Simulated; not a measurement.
# Ni2Cu, LDA: a self-consistent calculation at fixed positions

Program: an electronic-structure code (development build), plane waves with its own PAW datasets. The cell is a known structure type with other elements put in, at an estimated volume, with no exact symmetry. It was generated, and needn't be a real material.

## Input

Lengths are in Å, energies in eV and positions fractional. Keys for the starting density, mixing and convergence are left out.

```yaml
crystal:
  lattice:
    - [2.53907775, 0.06872868, 0.03890735]
    - [-1.27336878, 2.19528276, -0.00465246]
    - [-0.01954238, 0.32018508, 6.02070391]
  atoms:
    - { symbol: Ni, position: [0.01384805, 0.997474042, 0.995866026], spin: 1.23, spin_axis: [0.0, 0.0, 1.0] }
    - { symbol: Ni, position: [0.345178394, 0.647735324, 0.336220319], spin: 1.23, spin_axis: [1.0, 0.0, 0.0] }
    - { symbol: Cu, position: [0.645156675, 0.343124373, 0.667846529] }
kpoints:
  mp_grid: { grid: [8, 8, 3], shift: [0.5, 0.5, 0.5] }
magnetization:
  noncollinear: true
  spin_orbit: false
scf:
  occupations: { method: fermi_dirac, width: 0.0297 }
hamiltonian:
  pseudopotentials: { kind: paw }
  xc: lda
basis:
  ecutwfc: 420
```

## Result

The moments were held by a constraint that the input above leaves out: spin_locking {"lock_directions": true}.

- Free energy: -18102.1067 eV per cell, -6034.0356 eV per atom (its zero depends on the PAW datasets)
- Energy extrapolated to zero smearing: -18102.0995 eV per cell
- Valence electrons: 55
- k-points at the start of the run: 96
- Spin: spinor wavefunctions
- Total spin moment of the cell: about (0.3, 0.0, 0.3) μB

Electrons near each atom are the smooth valence density's integral over a sphere (radii in Å: Ni 1.38, Cu 1.40). The spheres may overlap, only waves up to 11 Å⁻¹ are summed, and the values aren't ionic charges. The spin moments are the program's own, under a smooth weight round each atom that overlaps its neighbours', so an atom can show some of a neighbour's spin and they needn't add up to the total.

| Atom | Electrons | Spin moment (x, y, z), μB |
|---|---|---|
| Ni 1 | 17.86 | 0.00, 0.00, 0.33 |
| Ni 2 | 17.85 | 0.35, 0.00, 0.00 |
| Cu 3 | 18.98 | 0.01, 0.00, 0.01 |

Long-wave Fourier components of the smooth valence density, as its integral over the cell times exp(-iG·r), in electrons:

| h k l | d, Å | Re | Im |
|---|---|---|---|
| 0 0 1 | 6.018 | -0.64 | 1.50 |
| 0 0 2 | 3.009 | -0.25 | 0.23 |
| 1 0 0 | 2.229 | -2.60 | -0.67 |
| 0 1 0 | 2.225 | -2.23 | -0.96 |
| 1 -1 0 | 2.182 | 3.62 | -2.03 |
| 0 1 1 | 2.128 | 33.7 | 0.74 |
| 1 0 1 | 2.119 | 1.79 | -1.66 |
| 1 -1 -1 | 2.064 | -4.00 | -0.92 |
| 1 0 -1 | 2.064 | 32.8 | -0.16 |
| 0 1 -1 | 2.048 | 1.41 | 0.32 |
| 1 -1 1 | 2.039 | 32.2 | -0.88 |
| 0 0 3 | 2.006 | 32.2 | -0.01 |
| 0 1 2 | 1.842 | 0.97 | 1.41 |
| 1 0 2 | 1.827 | 29.6 | -0.14 |
